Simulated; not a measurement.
# S4Cu2Al2, LDA: a self-consistent calculation at fixed positions

Program: an electronic-structure code (development build), plane waves with its own PAW datasets. The cell is a known structure type with other elements put in, at an estimated volume. It was generated, and needn't be a real material.

## Input

Lengths are in Å, energies in eV and positions fractional. Keys for the starting density, mixing and convergence are left out.

```yaml
crystal:
  lattice:
    - [0.0, 5.454915, 0.0]
    - [5.454915, 0.0, 0.0]
    - [2.727457, 2.727457, -5.303416]
  atoms:
    - { symbol: S, position: [0.375, 0.385, 0.75] }
    - { symbol: S, position: [0.615, 0.125, 0.25] }
    - { symbol: S, position: [0.875, 0.865, 0.75] }
    - { symbol: S, position: [0.135, 0.625, 0.25] }
    - { symbol: Cu, position: [0.0, 0.0, 0.0] }
    - { symbol: Cu, position: [0.75, 0.25, 0.5] }
    - { symbol: Al, position: [0.5, 0.5, 0.0] }
    - { symbol: Al, position: [0.25, 0.75, 0.5] }
kpoints:
  mp_grid: { grid: [4, 4, 4], shift: [0.0, 0.0, 0.0] }
magnetization:
  spin_polarized: false
scf:
  occupations: { method: fermi_dirac, width: 0.1048 }
  lower_state_search: "off"
hamiltonian:
  pseudopotentials: { kind: paw }
  xc: lda
basis:
  ecutwfc: 420
```

## Result

- Free energy: -17621.6359 eV per cell, -2202.7045 eV per atom (its zero depends on the PAW datasets)
- Energy extrapolated to zero smearing: -17621.6357 eV per cell
- Valence electrons: 68
- k-points at the start of the run: 13
- Spin: not polarised

Electrons near each atom are the smooth valence density's integral over a sphere (radii in Å: S 1.32, Cu 1.40, Al 1.40). The spheres may overlap, only waves up to 11 Å⁻¹ are summed, and the values aren't ionic charges.

| Atom | Electrons |
|---|---|
| S 1 | 5.45 |
| S 2 | 5.45 |
| S 3 | 5.45 |
| S 4 | 5.45 |
| Cu 5 | 18.60 |
| Cu 6 | 18.60 |
| Al 7 | 2.36 |
| Al 8 | 2.36 |

Long-wave Fourier components of the smooth valence density, as its integral over the cell times exp(-iG·r), in electrons:

| h k l | d, Å | Re | Im |
|---|---|---|---|
| 0 1 1 | 4.851 | 15.1 | 15.1 |
| 1 0 1 | 4.851 | 15.1 | -15.1 |
| 0 1 0 | 4.851 | 15.1 | -15.1 |
| 1 0 0 | 4.851 | 15.1 | 15.1 |
| 1 1 0 | 3.119 | 30.7 | 11.2 |
| 1 1 2 | 3.119 | 30.7 | -11.2 |
| 1 -1 1 | 3.119 | 30.7 | 11.2 |
| 1 -1 -1 | 3.119 | 30.7 | -11.2 |
| 0 1 2 | 2.967 | 14.4 | -14.4 |
| 0 1 -1 | 2.967 | 14.4 | 14.4 |
| 1 0 2 | 2.967 | 14.4 | 14.4 |
| 1 0 -1 | 2.967 | 14.4 | -14.4 |
| 0 2 1 | 2.728 | 19.7 | 0.00 |
| 2 0 1 | 2.728 | 19.7 | 0.00 |

This state isn't known to be the ground state.
